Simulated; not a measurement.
# H8Cl2N4Zn, a composed functional: a self-consistent calculation at fixed positions

Program: an electronic-structure code (development build), plane waves with its own PAW datasets. The cell is strained, with displaced atoms. It was generated, and needn't be a real material.

## Input

Lengths are in Å, energies in eV and positions fractional. Keys for the starting density, mixing and convergence are left out.

```yaml
crystal:
  lattice:
    - [4.524019, 4.01511, -0.019913]
    - [4.532281, -4.024488, 0.020692]
    - [1.11359, 0.019248, -4.049544]
  atoms:
    - { symbol: H, position: [0.321881, 0.002709, 0.45956] }
    - { symbol: H, position: [0.000279, 0.673806, 0.536661] }
    - { symbol: H, position: [0.677061, 0.999495, 0.534893] }
    - { symbol: H, position: [0.997337, 0.326644, 0.463229] }
    - { symbol: Cl, position: [0.285783, 0.288344, 0.997062] }
    - { symbol: Cl, position: [0.712426, 0.711836, 0.001558] }
    - { symbol: "N", position: [0.236311, 0.855434, 0.617643] }
    - { symbol: "N", position: [0.146944, 0.762742, 0.381358] }
    - { symbol: "N", position: [0.762211, 0.149196, 0.376592] }
    - { symbol: "N", position: [0.858677, 0.237878, 0.616867] }
    - { symbol: H, position: [0.385571, 0.731459, 0.67409] }
    - { symbol: H, position: [0.264009, 0.617747, 0.333412] }
    - { symbol: H, position: [0.616817, 0.263428, 0.333481] }
    - { symbol: H, position: [0.73452, 0.385381, 0.66932] }
    - { symbol: Zn, position: [0.001582, 0.000972, 0.000275] }
kpoints:
  mp_grid: { grid: [3, 3, 5], shift: [0.5, 0.0, 0.0] }
magnetization:
  spin_polarized: false
scf:
  occupations: { method: fermi_dirac }
  lower_state_search: "off"
hamiltonian:
  pseudopotentials: { kind: paw }
  xc: { exchange: r2scan, correlation: pbesol }
basis:
  ecutwfc: 500
```

## Result

- Free energy: -7181.7214 eV per cell, -478.7814 eV per atom (its zero depends on the PAW datasets)
- Energy extrapolated to zero smearing: -7181.7214 eV per cell
- Valence electrons: 54
- k-points at the start of the run: 23
- Spin: not polarised

Electrons near each atom are the smooth valence density's integral over a sphere (radii in Å: H 0.66, Cl 1.28, N 1.02, Zn 1.40). The spheres may overlap, only waves up to 11 Å⁻¹ are summed, and the values aren't ionic charges.

| Atom | Electrons |
|---|---|
| H 1 | 0.81 |
| H 2 | 0.81 |
| H 3 | 0.79 |
| H 4 | 0.87 |
| Cl 5 | 6.24 |
| Cl 6 | 6.24 |
| N 7 | 5.33 |
| N 8 | 5.37 |
| N 9 | 5.33 |
| N 10 | 5.33 |
| H 11 | 0.77 |
| H 12 | 0.85 |
| H 13 | 0.86 |
| H 14 | 0.79 |
| Zn 15 | 11.23 |

Long-wave Fourier components of the smooth valence density, as its integral over the cell times exp(-iG·r), in electrons:

| h k l | d, Å | Re | Im |
|---|---|---|---|
| 0 1 0 | 5.928 | 13.5 | -0.14 |
| 1 0 0 | 5.901 | 13.8 | -0.19 |
| 1 1 0 | 4.366 | 15.3 | -0.41 |
| 0 0 1 | 4.050 | 3.89 | -0.12 |
| 1 -1 0 | 4.020 | 4.51 | 0.00 |
| 1 0 1 | 3.674 | 3.79 | 0.04 |
| 0 1 1 | 3.650 | 3.68 | -0.11 |
| 1 1 1 | 3.462 | -0.81 | -0.23 |
| 0 1 -1 | 3.104 | 2.80 | 0.04 |
| 1 0 -1 | 3.082 | 2.52 | -0.03 |
| 0 2 0 | 2.964 | -6.76 | -0.07 |
| 2 0 0 | 2.950 | -6.56 | -0.25 |
| 1 -1 1 | 2.867 | 23.3 | 0.30 |
| 1 -1 -1 | 2.838 | 23.1 | -0.16 |

This state isn't known to be the ground state.
